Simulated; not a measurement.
# Ge6N8, PBE: a self-consistent calculation at fixed positions

Program: an electronic-structure code (development build), plane waves with its own PAW datasets. The cell is strained, with displaced atoms. It was generated, and needn't be a real material.

## Input

Lengths are in Å, energies in eV and positions fractional. Keys for the starting density, mixing and convergence are left out.

```yaml
crystal:
  lattice:
    - [-0.005155, 4.047856, 4.112651]
    - [4.17185, -0.045618, 4.153115]
    - [4.161592, 4.078061, -0.035361]
  atoms:
    - { symbol: Ge, position: [0.612345, 0.653306, 0.613424] }
    - { symbol: Ge, position: [0.117777, 0.606713, 0.653675] }
    - { symbol: Ge, position: [0.601268, 0.628899, 0.138459] }
    - { symbol: Ge, position: [0.626261, 0.120125, 0.613259] }
    - { symbol: Ge, position: [0.014195, 0.010018, 0.000985] }
    - { symbol: Ge, position: [0.244569, 0.260633, 0.271969] }
    - { symbol: "N", position: [0.409567, 0.35235, 0.376852] }
    - { symbol: "N", position: [0.382047, 0.879782, 0.887498] }
    - { symbol: "N", position: [0.38499, 0.40031, 0.839359] }
    - { symbol: "N", position: [0.867569, 0.417477, 0.858668] }
    - { symbol: "N", position: [0.867259, 0.358522, 0.364346] }
    - { symbol: "N", position: [0.858893, 0.882942, 0.870705] }
    - { symbol: "N", position: [0.398166, 0.815462, 0.390628] }
    - { symbol: "N", position: [0.877434, 0.875982, 0.36779] }
kpoints:
  mp_grid: { grid: [4, 4, 4], shift: [0.5, 0.0, 0.5] }
magnetization:
  spin_polarized: false
scf:
  occupations: { method: fermi_dirac }
  lower_state_search: "off"
hamiltonian:
  pseudopotentials: { kind: paw }
  xc: pbe
basis:
  ecutwfc: 420
```

## Result

- Free energy: -28837.9627 eV per cell, -2059.8545 eV per atom (its zero depends on the PAW datasets)
- Energy extrapolated to zero smearing: -28837.9627 eV per cell
- Valence electrons: 124
- k-points at the start of the run: 32
- Spin: not polarised

Electrons near each atom are the smooth valence density's integral over a sphere (radii in Å: Ge 1.40, N 1.02). The spheres may overlap, only waves up to 11 Å⁻¹ are summed, and the values aren't ionic charges.

| Atom | Electrons |
|---|---|
| Ge 1 | 13.95 |
| Ge 2 | 14.07 |
| Ge 3 | 14.16 |
| Ge 4 | 14.06 |
| Ge 5 | 14.24 |
| Ge 6 | 13.92 |
| N 7 | 5.26 |
| N 8 | 5.19 |
| N 9 | 5.02 |
| N 10 | 5.08 |
| N 11 | 5.06 |
| N 12 | 4.97 |
| N 13 | 5.15 |
| N 14 | 5.11 |

Long-wave Fourier components of the smooth valence density, as its integral over the cell times exp(-iG·r), in electrons:

| h k l | d, Å | Re | Im |
|---|---|---|---|
| 0 1 0 | 4.812 | -5.98 | 6.34 |
| 0 0 1 | 4.796 | -7.65 | 5.10 |
| 1 0 0 | 4.749 | -7.67 | 4.47 |
| 1 1 1 | 4.741 | -4.26 | -10.3 |
| 0 1 1 | 4.169 | -1.44 | 1.53 |
| 1 1 0 | 4.150 | -0.37 | -1.10 |
| 1 0 1 | 4.085 | 4.71 | -0.12 |
| 1 2 1 | 2.943 | 18.9 | -3.23 |
| 1 0 -1 | 2.940 | 19.0 | -3.84 |
| 0 1 -1 | 2.938 | 18.9 | 2.10 |
| 1 -1 0 | 2.923 | 18.6 | 6.22 |
| 1 1 2 | 2.913 | 17.7 | -5.48 |
| 2 1 1 | 2.885 | 18.3 | -2.00 |
| 0 2 1 | 2.516 | 26.3 | 23.7 |

This state isn't known to be the ground state.
